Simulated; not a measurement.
# Rb2Pt3S4, PBE: a self-consistent calculation at fixed positions

Program: an electronic-structure code (development build), plane waves with its own PAW datasets. The cell is a slab in vacuum. It was generated, and needn't be a real material.

## Input

Lengths are in Å, energies in eV and positions fractional. Keys for the starting density, mixing and convergence are left out.

```yaml
crystal:
  lattice:
    - [6.10129, 0.0, 0.0]
    - [-1.429241, 7.336632, 0.0]
    - [0.0, 0.0, 21.75625002]
  atoms:
    - { symbol: Rb, position: [0.838781, 0.784308, 0.46605343] }
    - { symbol: Rb, position: [0.978775, 0.315682, 0.39069233] }
    - { symbol: Pt, position: [0.681723, 0.189273, 0.54511502] }
    - { symbol: S, position: [0.972848, 0.441842, 0.55163479] }
    - { symbol: S, position: [0.465679, 0.345341, 0.47645637] }
    - { symbol: S, position: [0.358697, 0.932196, 0.53321583] }
    - { symbol: S, position: [0.878508, 0.025378, 0.60930767] }
    - { symbol: Pt, position: [0.409557, 0.055095, 0.42726666] }
    - { symbol: Pt, position: [0.169368, 0.187665, 0.5432888] }
kpoints:
  mp_grid: { grid: [3, 3, 1], shift: [0.0, 0.5, 0.0] }
magnetization:
  spin_polarized: false
scf:
  occupations: { method: fermi_dirac }
  lower_state_search: "off"
hamiltonian:
  pseudopotentials: { kind: paw }
  xc: pbe
efield:
  axis: 3
  dipole_correction: true
  amplitude: -0.232
basis:
  ecutwfc: 420
```

## Result

- Free energy: -47713.6923 eV per cell, -5301.5214 eV per atom (its zero depends on the PAW datasets)
- Energy extrapolated to zero smearing: -47713.5411 eV per cell
- Valence electrons: 96
- k-points at the start of the run: 5
- Spin: not polarised

Electrons near each atom are the smooth valence density's integral over a sphere (radii in Å: Rb 1.40, Pt 1.40, S 1.32). The spheres may overlap, only waves up to 11 Å⁻¹ are summed, and the values aren't ionic charges.

| Atom | Electrons |
|---|---|
| Rb 1 | 7.45 |
| Rb 2 | 7.44 |
| Pt 3 | 17.01 |
| S 4 | 5.28 |
| S 5 | 5.36 |
| S 6 | 5.25 |
| S 7 | 5.23 |
| Pt 8 | 16.84 |
| Pt 9 | 16.93 |

Long-wave Fourier components of the smooth valence density, as its integral over the cell times exp(-iG·r), in electrons:

| h k l | d, Å | Re | Im |
|---|---|---|---|
| 0 0 1 | 21.756 | -87.5 | 0.71 |
| 0 0 2 | 10.878 | 65.3 | -2.71 |
| 0 1 0 | 7.337 | 28.6 | -40.4 |
| 0 0 3 | 7.252 | -37.3 | 6.53 |
| 0 1 1 | 6.952 | -22.8 | 37.6 |
| 0 1 -1 | 6.952 | -28.9 | 35.6 |
| 0 1 2 | 6.082 | 11.3 | -27.6 |
| 0 1 -2 | 6.082 | 26.0 | -25.6 |
| 1 0 0 | 5.989 | -1.01 | -1.68 |
| 1 0 1 | 5.774 | -1.79 | 6.76 |
| 1 0 -1 | 5.774 | 6.22 | -2.93 |
| 0 0 4 | 5.439 | 11.8 | -11.6 |
| 1 0 2 | 5.246 | 1.49 | -11.2 |
| 1 0 -2 | 5.246 | -11.1 | 6.65 |

This state isn't known to be the ground state.
